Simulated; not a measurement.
# Se6Al4, PBE: a self-consistent calculation at fixed positions

Program: an electronic-structure code (development build), plane waves with its own PAW datasets. The cell is a crystal's, with a point defect. It was generated, and needn't be a real material.

## Input

Lengths are in Å, energies in eV and positions fractional. Keys for the starting density, mixing and convergence are left out.

```yaml
crystal:
  lattice:
    - [0.13963, 6.767675, -0.060606]
    - [5.728332, -3.262672, -0.033696]
    - [3.822611, 0.134891, -6.341464]
  atoms:
    - { symbol: Se, position: [0.734178, 0.331963, 0.98829] }
    - { symbol: Se, position: [0.612528, 0.354317, 0.494785] }
    - { symbol: Se, position: [0.079026, 0.970609, 0.014634] }
    - { symbol: Se, position: [0.92444, 0.008167, 0.492962] }
    - { symbol: Al, position: [0.399223, 0.633802, 0.995889] }
    - { symbol: Se, position: [0.282604, 0.705468, 0.481608] }
    - { symbol: Al, position: [0.467006, 0.107467, 0.855745] }
    - { symbol: Al, position: [0.638957, 0.099937, 0.375302] }
    - { symbol: Se, position: [0.11598, 0.395149, 0.895266] }
    - { symbol: Al, position: [0.282561, 0.412599, 0.381762] }
kpoints:
  mp_grid: { grid: [3, 4, 3], shift: [0.5, 0.5, 0.5] }
magnetization:
  spin_polarized: false
scf:
  occupations: { method: fermi_dirac }
  lower_state_search: "off"
hamiltonian:
  pseudopotentials: { kind: paw }
  xc: pbe
basis:
  ecutwfc: 420
```

## Result

- Free energy: -34965.9383 eV per cell, -3496.5938 eV per atom (its zero depends on the PAW datasets)
- Energy extrapolated to zero smearing: -34965.8762 eV per cell
- Valence electrons: 108
- k-points at the start of the run: 18
- Spin: not polarised

Electrons near each atom are the smooth valence density's integral over a sphere (radii in Å: Se 1.40, Al 1.40). The spheres may overlap, only waves up to 11 Å⁻¹ are summed, and the values aren't ionic charges.

| Atom | Electrons |
|---|---|
| Se 1 | 15.18 |
| Se 2 | 15.25 |
| Se 3 | 14.98 |
| Se 4 | 15.09 |
| Al 5 | 2.22 |
| Se 6 | 15.15 |
| Al 7 | 2.43 |
| Al 8 | 2.43 |
| Se 9 | 15.18 |
| Al 10 | 2.29 |

Long-wave Fourier components of the smooth valence density, as its integral over the cell times exp(-iG·r), in electrons:

| h k l | d, Å | Re | Im |
|---|---|---|---|
| 0 0 1 | 6.298 | -2.75 | 4.55 |
| 1 0 0 | 5.647 | 15.7 | -2.12 |
| 0 1 1 | 5.546 | 3.26 | -23.1 |
| 1 -1 0 | 5.510 | -5.46 | -1.50 |
| 1 0 1 | 5.074 | 21.3 | 1.92 |
| 0 1 0 | 4.931 | -2.16 | -17.4 |
| 1 -1 -1 | 4.877 | 3.94 | -2.78 |
| 1 -1 1 | 3.670 | -7.32 | -7.51 |
| 1 0 -1 | 3.669 | 14.0 | -6.77 |
| 0 1 2 | 3.668 | 12.5 | -20.0 |
| 1 1 1 | 3.416 | -20.1 | -26.8 |
| 2 -1 0 | 3.381 | 41.7 | 16.4 |
| 1 -2 -1 | 3.296 | -19.5 | -39.6 |
| 1 0 2 | 3.215 | 16.0 | 10.4 |

This state isn't known to be the ground state.
